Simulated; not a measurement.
# Li4O8W2N, a composed functional: a self-consistent calculation at fixed positions

Program: an electronic-structure code (development build), plane waves with its own PAW datasets. The cell is a crystal's, with a point defect. It was generated, and needn't be a real material.

## Input

Lengths are in Å, energies in eV and positions fractional. Keys for the starting density, mixing and convergence are left out.

```yaml
crystal:
  lattice:
    - [4.941505, 3.008341, -0.109649]
    - [4.853524, -2.864009, -0.131712]
    - [0.172796, -0.017799, -5.114926]
  atoms:
    - { symbol: Li, position: [0.175873, 0.441799, 0.795593] }
    - { symbol: Li, position: [0.505858, 0.833774, 0.715402] }
    - { symbol: Li, position: [0.825142, 0.514961, 0.19865] }
    - { symbol: Li, position: [0.481388, 0.195035, 0.278347] }
    - { symbol: O, position: [0.468507, 0.241452, 0.634541] }
    - { symbol: O, position: [0.777516, 0.51425, 0.891264] }
    - { symbol: O, position: [0.510033, 0.772782, 0.393636] }
    - { symbol: O, position: [0.27505, 0.463516, 0.105937] }
    - { symbol: O, position: [0.033269, 0.214129, 0.417029] }
    - { symbol: O, position: [0.826288, 0.964647, 0.056168] }
    - { symbol: O, position: [0.966457, 0.827945, 0.572535] }
    - { symbol: O, position: [0.208796, 0.009464, 0.92476] }
    - { symbol: W, position: [0.812104, 0.200194, 0.7548] }
    - { symbol: W, position: [0.141272, 0.844917, 0.242305] }
    - { symbol: "N", position: [0.527379, 0.840018, 0.091369] }
kpoints:
  mp_grid: { grid: [4, 4, 4], shift: [0.0, 0.0, 0.0] }
magnetization:
  spin_polarized: false
scf:
  occupations: { method: gaussian, width: 0.0158 }
  lower_state_search: "off"
hamiltonian:
  pseudopotentials: { kind: paw }
  xc:
    exchange: { pbe: { weight: 1.0, kappa: 0.516, mu: 0.1931 } }
    correlation: pbe
basis:
  ecutwfc: 420
```

## Result

- Free energy: -26379.6827 eV per cell, -1758.6455 eV per atom (its zero depends on the PAW datasets)
- Energy extrapolated to zero smearing: -26379.6822 eV per cell
- Valence electrons: 93
- k-points at the start of the run: 36
- Spin: not polarised

Electrons near each atom are the smooth valence density's integral over a sphere (radii in Å: Li 1.40, O 0.95, W 1.40, N 1.02). The spheres may overlap, only waves up to 11 Å⁻¹ are summed, and the values aren't ionic charges.

| Atom | Electrons |
|---|---|
| Li 1 | 4.28 |
| Li 2 | 4.51 |
| Li 3 | 4.82 |
| Li 4 | 4.38 |
| O 5 | 5.65 |
| O 6 | 5.76 |
| O 7 | 5.67 |
| O 8 | 5.66 |
| O 9 | 5.65 |
| O 10 | 5.78 |
| O 11 | 5.70 |
| O 12 | 5.72 |
| W 13 | 12.81 |
| W 14 | 12.95 |
| N 15 | 4.70 |

Long-wave Fourier components of the smooth valence density, as its integral over the cell times exp(-iG·r), in electrons:

| h k l | d, Å | Re | Im |
|---|---|---|---|
| 0 0 1 | 5.109 | 5.90 | -1.17 |
| 1 0 0 | 5.101 | 7.77 | 0.78 |
| 0 1 0 | 4.968 | 13.6 | 0.92 |
| 1 1 0 | 4.889 | 12.3 | -3.30 |
| 1 0 1 | 3.652 | -13.0 | 0.36 |
| 1 1 1 | 3.640 | -1.44 | -1.04 |
| 0 1 1 | 3.629 | 13.8 | 0.47 |
| 1 0 -1 | 3.569 | 13.7 | 0.86 |
| 0 1 -1 | 3.498 | -17.6 | 4.43 |
| 1 1 -1 | 3.433 | 0.08 | -1.86 |
| 1 -1 0 | 2.935 | -0.14 | 0.24 |
| 2 1 0 | 2.887 | 17.6 | 2.21 |
| 1 2 0 | 2.814 | 14.9 | -1.23 |
| 2 1 1 | 2.566 | -9.84 | -2.69 |

This state isn't known to be the ground state.
